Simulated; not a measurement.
# B, a composed functional: a self-consistent calculation at fixed positions

Program: an electronic-structure code (development build), plane waves with its own PAW datasets. The system is an isolated atom, molecule or cluster in a periodic box.

## Input

Lengths are in Å, energies in eV and positions fractional. Keys for the starting density, mixing and convergence are left out.

```yaml
crystal:
  lattice:
    - [9.736057, 0.0, 0.0]
    - [0.0, 10.970111, 0.0]
    - [0.0, 0.0, 10.915686]
  atoms:
    - { symbol: B, position: [0.276408, 0.307997, 0.819623] }
kpoints:
  mp_grid: { grid: [1, 1, 1], shift: [0.0, 0.0, 0.0] }
magnetization:
  spin_polarized: false
scf:
  occupations: { method: methfessel_paxton, width: 0.0501 }
  lower_state_search: "off"
hamiltonian:
  pseudopotentials: { kind: paw }
  xc: { exchange: r2scan, correlation: pbe }
basis:
  ecutwfc: 500
```

## Result

- Free energy: -149.4355 eV per cell, -149.4355 eV per atom (its zero depends on the PAW datasets)
- Energy extrapolated to zero smearing: -149.4301 eV per cell
- Valence electrons: 3
- k-points at the start of the run: 1
- Spin: not polarised

Electrons near each atom are the smooth valence density's integral over a sphere (radii in Å: B 1.15). The spheres may overlap, only waves up to 11 Å⁻¹ are summed, and the values aren't ionic charges.

| Atom | Electrons |
|---|---|
| B 1 | 1.86 |

Long-wave Fourier components of the smooth valence density, as its integral over the cell times exp(-iG·r), in electrons:

| h k l | d, Å | Re | Im |
|---|---|---|---|
| 0 1 0 | 10.970 | -0.99 | -2.59 |
| 0 0 1 | 10.916 | 1.17 | 2.51 |
| 1 0 0 | 9.736 | -0.45 | -2.67 |
| 0 1 1 | 7.738 | 1.78 | -1.84 |
| 0 1 -1 | 7.738 | -2.55 | -0.19 |
| 1 1 0 | 7.282 | -2.16 | 1.27 |
| 1 -1 0 | 7.282 | 2.46 | 0.49 |
| 1 0 1 | 7.266 | 2.06 | -1.42 |
| 1 0 -1 | 7.266 | -2.42 | -0.67 |
| 1 1 1 | 6.058 | -1.91 | -1.32 |
| 1 1 -1 | 6.058 | 0.21 | 2.31 |
| 1 -1 1 | 6.058 | 0.55 | 2.26 |
| 1 -1 -1 | 6.058 | 1.38 | -1.87 |
| 0 2 0 | 5.485 | -1.64 | 1.47 |

A later search on this cell and these settings reached a state 98 meV per atom lower, so the state above isn't the ground state.
